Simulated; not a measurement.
# Co6Al4Si6, a composed functional: a self-consistent calculation at fixed positions

Program: an electronic-structure code (development build), plane waves with its own PAW datasets. The cell is a known structure type with other elements put in, at an estimated volume. It was generated, and needn't be a real material.

## Input

Lengths are in Å, energies in eV and positions fractional. Keys for the starting density, mixing and convergence are left out.

```yaml
crystal:
  lattice:
    - [4.62541, 0.0, 0.0]
    - [-1.225915, 6.170425, 0.0]
    - [-2.045912, -1.906042, 6.913343]
  atoms:
    - { symbol: Co, position: [0.0379, 0.29782, 0.41027] }
    - { symbol: Co, position: [0.9621, 0.70218, 0.58973] }
    - { symbol: Co, position: [0.13449, 0.31956, 0.05623] }
    - { symbol: Co, position: [0.86551, 0.68044, 0.94377] }
    - { symbol: Co, position: [0.36147, 0.02378, 0.22702] }
    - { symbol: Co, position: [0.63853, 0.97622, 0.77298] }
    - { symbol: Al, position: [0.0633, 0.6522, 0.2757] }
    - { symbol: Al, position: [0.9367, 0.3478, 0.7243] }
    - { symbol: Al, position: [0.4058, 0.6734, 0.0383] }
    - { symbol: Al, position: [0.5942, 0.3266, 0.9617] }
    - { symbol: Si, position: [0.2808, 0.0509, 0.5372] }
    - { symbol: Si, position: [0.7192, 0.9491, 0.4628] }
    - { symbol: Si, position: [0.5428, 0.4147, 0.3476] }
    - { symbol: Si, position: [0.4572, 0.5853, 0.6524] }
    - { symbol: Si, position: [0.8222, 0.0191, 0.1174] }
    - { symbol: Si, position: [0.1778, 0.9809, 0.8826] }
kpoints:
  mp_grid: { grid: [4, 3, 3], shift: [0.0, 0.5, 0.5] }
magnetization:
  spin_polarized: false
scf:
  occupations: { method: fermi_dirac }
  lower_state_search: "off"
hamiltonian:
  pseudopotentials: { kind: paw }
  xc: { exchange: { rpw86: 0.24, pbe: 0.76 }, correlation: pbe }
basis:
  ecutwfc: 420
```

## Result

- Free energy: -36793.8574 eV per cell, -2299.6161 eV per atom (its zero depends on the PAW datasets)
- Energy extrapolated to zero smearing: -36793.7289 eV per cell
- Valence electrons: 138
- k-points at the start of the run: 19
- Spin: not polarised

Electrons near each atom are the smooth valence density's integral over a sphere (radii in Å: Co 1.39, Al 1.40, Si 1.40). The spheres may overlap, only waves up to 11 Å⁻¹ are summed, and the values aren't ionic charges.

| Atom | Electrons |
|---|---|
| Co 1 | 17.16 |
| Co 2 | 17.16 |
| Co 3 | 17.35 |
| Co 4 | 17.35 |
| Co 5 | 17.33 |
| Co 6 | 17.33 |
| Al 7 | 2.38 |
| Al 8 | 2.38 |
| Al 9 | 2.65 |
| Al 10 | 2.65 |
| Si 11 | 3.83 |
| Si 12 | 3.83 |
| Si 13 | 3.64 |
| Si 14 | 3.64 |
| Si 15 | 3.87 |
| Si 16 | 3.87 |

Long-wave Fourier components of the smooth valence density, as its integral over the cell times exp(-iG·r), in electrons:

| h k l | d, Å | Re | Im |
|---|---|---|---|
| 0 0 1 | 6.913 | 6.17 | 0.00 |
| 0 1 0 | 5.949 | 10.5 | 0.00 |
| 0 1 -1 | 5.252 | 28.5 | 0.00 |
| 1 0 -1 | 4.330 | 23.7 | 0.00 |
| 1 0 0 | 4.290 | 26.0 | 0.00 |
| 1 -1 0 | 4.019 | -3.22 | 0.00 |
| 0 1 1 | 4.013 | -26.9 | 0.00 |
| 1 -1 -1 | 3.681 | 8.25 | 0.00 |
| 0 0 2 | 3.457 | 8.30 | 0.00 |
| 0 1 -2 | 3.408 | -41.0 | 0.00 |
| 1 1 -1 | 3.345 | 15.2 | 0.00 |
| 1 -1 1 | 3.300 | 9.09 | 0.00 |
| 1 0 -2 | 3.259 | 51.5 | 0.00 |
| 1 0 1 | 3.208 | -34.2 | 0.00 |

This state isn't known to be the ground state.
